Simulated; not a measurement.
# CH3Cl, B3LYP: a self-consistent calculation at fixed positions

Program: an electronic-structure code (development build), plane waves with its own PAW datasets. The system is an isolated atom, molecule or cluster in a periodic box.

## Input

Lengths are in Å, energies in eV and positions fractional. Keys for the starting density, mixing and convergence are left out.

```yaml
crystal:
  lattice:
    - [13.554603, 0.0, 0.0]
    - [0.0, 12.808871, 0.0]
    - [0.0, 0.0, 12.99007]
  atoms:
    - { symbol: C, position: [0.471842243, 0.479804832, 0.488591166] }
    - { symbol: H, position: [0.466952739, 0.55921867, 0.471966651] }
    - { symbol: H, position: [0.416530924, 0.44078133, 0.434632859] }
    - { symbol: Cl, position: [0.583469076, 0.441591752, 0.48851909] }
    - { symbol: H, position: [0.437393975, 0.471611386, 0.565367141] }
kpoints:
  mp_grid: { grid: [1, 1, 1], shift: [0, 0, 0] }
magnetization:
  spin_polarized: false
scf:
  occupations: { method: fermi_dirac }
hamiltonian:
  pseudopotentials: { kind: paw }
  xc: b3lyp
basis:
  ecutwfc: 420
```

## Result

- Free energy: -1385.8431 eV per cell, -277.1686 eV per atom (its zero depends on the PAW datasets)
- Valence electrons: 14
- k-points at the start of the run: 1
- Spin: not polarised

Electrons near each atom are the smooth valence density's integral over a sphere (radii in Å: C 1.06, H 0.66, Cl 1.28). The spheres may overlap, only waves up to 11 Å⁻¹ are summed, and the values aren't ionic charges.

| Atom | Electrons |
|---|---|
| C 1 | 4.78 |
| H 2 | 0.95 |
| H 3 | 0.82 |
| Cl 4 | 6.62 |
| H 5 | 0.87 |

Long-wave Fourier components of the smooth valence density, as its integral over the cell times exp(-iG·r), in electrons:

| h k l | d, Å | Re | Im |
|---|---|---|---|
| 1 0 0 | 13.555 | -12.4 | 1.75 |
| 0 0 1 | 12.990 | -13.3 | -0.94 |
| 0 1 0 | 12.809 | -12.9 | -3.12 |
| 1 0 1 | 9.379 | 11.9 | -0.90 |
| 1 0 -1 | 9.379 | 11.7 | -2.53 |
| 1 1 0 | 9.310 | 12.4 | 1.16 |
| 1 -1 0 | 9.310 | 10.5 | -4.14 |
| 0 1 1 | 9.121 | 12.1 | 3.80 |
| 0 1 -1 | 9.121 | 12.5 | 2.12 |
| 1 1 1 | 7.567 | -11.7 | -1.84 |
| 1 1 -1 | 7.567 | -11.9 | -0.27 |
| 1 -1 1 | 7.567 | -10.3 | 3.28 |
| 1 -1 -1 | 7.567 | -9.70 | 4.66 |
| 2 0 0 | 6.777 | 8.30 | -2.40 |

This state isn't known to be the ground state.
